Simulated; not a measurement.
# CeSi2Pt2, r2SCAN: a self-consistent calculation at fixed positions

Program: an electronic-structure code (development build), plane waves with its own PAW datasets. The cell is a crystal's, with a point defect. It was generated, and needn't be a real material.

## Input

Lengths are in Å, energies in eV and positions fractional. Keys for the starting density, mixing and convergence are left out.

```yaml
crystal:
  lattice:
    - [-0.008668, 4.254389, -0.037367]
    - [4.279244, -0.008668, -0.011204]
    - [2.148501, 2.166928, -4.907956]
  atoms:
    - { symbol: Ce, position: [0.060173, 0.992687, 0.003594] }
    - { symbol: Si, position: [0.33444, 0.371397, 0.252181] }
    - { symbol: Si, position: [0.661417, 0.6117, 0.764464] }
    - { symbol: Pt, position: [0.694657, 0.289524, 0.474865] }
    - { symbol: Pt, position: [0.24631, 0.76126, 0.474699] }
kpoints:
  mp_grid: { grid: [5, 5, 4], shift: [0.0, 0.0, 0.0] }
magnetization:
  spin_polarized: false
scf:
  occupations: { method: tetrahedron }
  lower_state_search: standard
hamiltonian:
  pseudopotentials: { kind: paw }
  xc: r2scan
basis:
  ecutwfc: 500
```

## Result

- Free energy: -32945.8891 eV per cell, -6589.1778 eV per atom (its zero depends on the PAW datasets)
- Valence electrons: 56
- k-points at the start of the run: 51
- Spin: not polarised

Electrons near each atom are the smooth valence density's integral over a sphere (radii in Å: Ce 1.40, Si 1.40, Pt 1.40). The spheres may overlap, only waves up to 11 Å⁻¹ are summed, and the values aren't ionic charges.

| Atom | Electrons |
|---|---|
| Ce 1 | 9.32 |
| Si 2 | 4.05 |
| Si 3 | 3.64 |
| Pt 4 | 17.29 |
| Pt 5 | 17.32 |

Long-wave Fourier components of the smooth valence density, as its integral over the cell times exp(-iG·r), in electrons:

| h k l | d, Å | Re | Im |
|---|---|---|---|
| 0 0 1 | 4.883 | -20.8 | -4.88 |
| 0 1 1 | 3.927 | 6.21 | 0.14 |
| 1 0 1 | 3.926 | 6.73 | -1.05 |
| 0 1 0 | 3.912 | 1.43 | 0.54 |
| 1 0 0 | 3.875 | -0.12 | -3.26 |
| 1 -1 0 | 3.023 | -13.8 | -9.26 |
| 1 1 1 | 3.011 | -15.2 | -5.61 |
| 1 0 2 | 2.608 | 0.98 | -2.90 |
| 0 1 2 | 2.598 | 2.52 | -0.31 |
| 0 1 -1 | 2.584 | 5.62 | -0.21 |
| 1 1 2 | 2.582 | 20.9 | 5.03 |
| 1 -1 1 | 2.581 | 19.1 | 7.27 |
| 1 0 -1 | 2.563 | 6.97 | -1.00 |
| 1 -1 -1 | 2.560 | 20.2 | 2.11 |

This state isn't known to be the ground state.
